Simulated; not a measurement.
# Rb2Zr2Au2Se6, BLYP: a self-consistent calculation at fixed positions

Program: an electronic-structure code (development build), plane waves with its own PAW datasets. The cell is a known structure type with other elements put in, at an estimated volume. It was generated, and needn't be a real material.

## Input

Lengths are in Å, energies in eV and positions fractional. Keys for the starting density, mixing and convergence are left out.

```yaml
crystal:
  lattice:
    - [3.88445, 0.0, 0.0]
    - [1.942225, -7.882856, 0.0]
    - [0.0, 0.0, -10.166451]
  atoms:
    - { symbol: Rb, position: [0.74457, 0.51086, 0.75] }
    - { symbol: Rb, position: [0.25543, 0.48914, 0.25] }
    - { symbol: Zr, position: [0.0, 0.0, 0.0] }
    - { symbol: Zr, position: [0.0, 0.0, 0.5] }
    - { symbol: Au, position: [0.46521, 0.06958, 0.75] }
    - { symbol: Au, position: [0.53479, 0.93042, 0.25] }
    - { symbol: Se, position: [0.38538, 0.22924, 0.9511] }
    - { symbol: Se, position: [0.61462, 0.77076, 0.4511] }
    - { symbol: Se, position: [0.61462, 0.77076, 0.0489] }
    - { symbol: Se, position: [0.38538, 0.22924, 0.5489] }
    - { symbol: Se, position: [0.05833, 0.88334, 0.75] }
    - { symbol: Se, position: [0.94167, 0.11666, 0.25] }
kpoints:
  mp_grid: { grid: [5, 3, 2], shift: [0.5, 0.0, 0.0] }
magnetization:
  spin_polarized: false
scf:
  occupations: { method: fermi_dirac }
  lower_state_search: "off"
hamiltonian:
  pseudopotentials: { kind: paw }
  xc: blyp
basis:
  ecutwfc: 420
```

## Result

- Free energy: -74195.4433 eV per cell, -6182.9536 eV per atom (its zero depends on the PAW datasets)
- Energy extrapolated to zero smearing: -74195.4347 eV per cell
- Valence electrons: 176
- k-points at the start of the run: 16
- Spin: not polarised

Electrons near each atom are the smooth valence density's integral over a sphere (radii in Å: Rb 1.40, Zr 1.40, Au 1.40, Se 1.40). The spheres may overlap, only waves up to 11 Å⁻¹ are summed, and the values aren't ionic charges.

| Atom | Electrons |
|---|---|
| Rb 1 | 7.46 |
| Rb 2 | 7.46 |
| Zr 3 | 10.01 |
| Zr 4 | 10.01 |
| Au 5 | 18.26 |
| Au 6 | 18.26 |
| Se 7 | 15.28 |
| Se 8 | 15.28 |
| Se 9 | 15.28 |
| Se 10 | 15.28 |
| Se 11 | 15.41 |
| Se 12 | 15.41 |

Long-wave Fourier components of the smooth valence density, as its integral over the cell times exp(-iG·r), in electrons:

| h k l | d, Å | Re | Im |
|---|---|---|---|
| 0 1 0 | 7.883 | 67.6 | 0.00 |
| 0 1 1 | 6.230 | 11.3 | 0.00 |
| 0 1 -1 | 6.230 | -11.3 | 0.00 |
| 0 0 2 | 5.083 | -9.11 | 0.00 |
| 0 1 2 | 4.272 | -12.9 | 0.00 |
| 0 1 -2 | 4.272 | -12.9 | 0.00 |
| 0 2 0 | 3.941 | -2.34 | 0.00 |
| 1 0 0 | 3.772 | -26.8 | 0.00 |
| 1 1 0 | 3.772 | -26.8 | 0.00 |
| 0 2 1 | 3.675 | 1.61 | 0.00 |
| 0 2 -1 | 3.675 | -1.61 | 0.00 |
| 1 0 1 | 3.536 | 14.0 | 0.00 |
| 1 0 -1 | 3.536 | -14.0 | 0.00 |
| 1 1 1 | 3.536 | -14.0 | 0.00 |

This state isn't known to be the ground state.
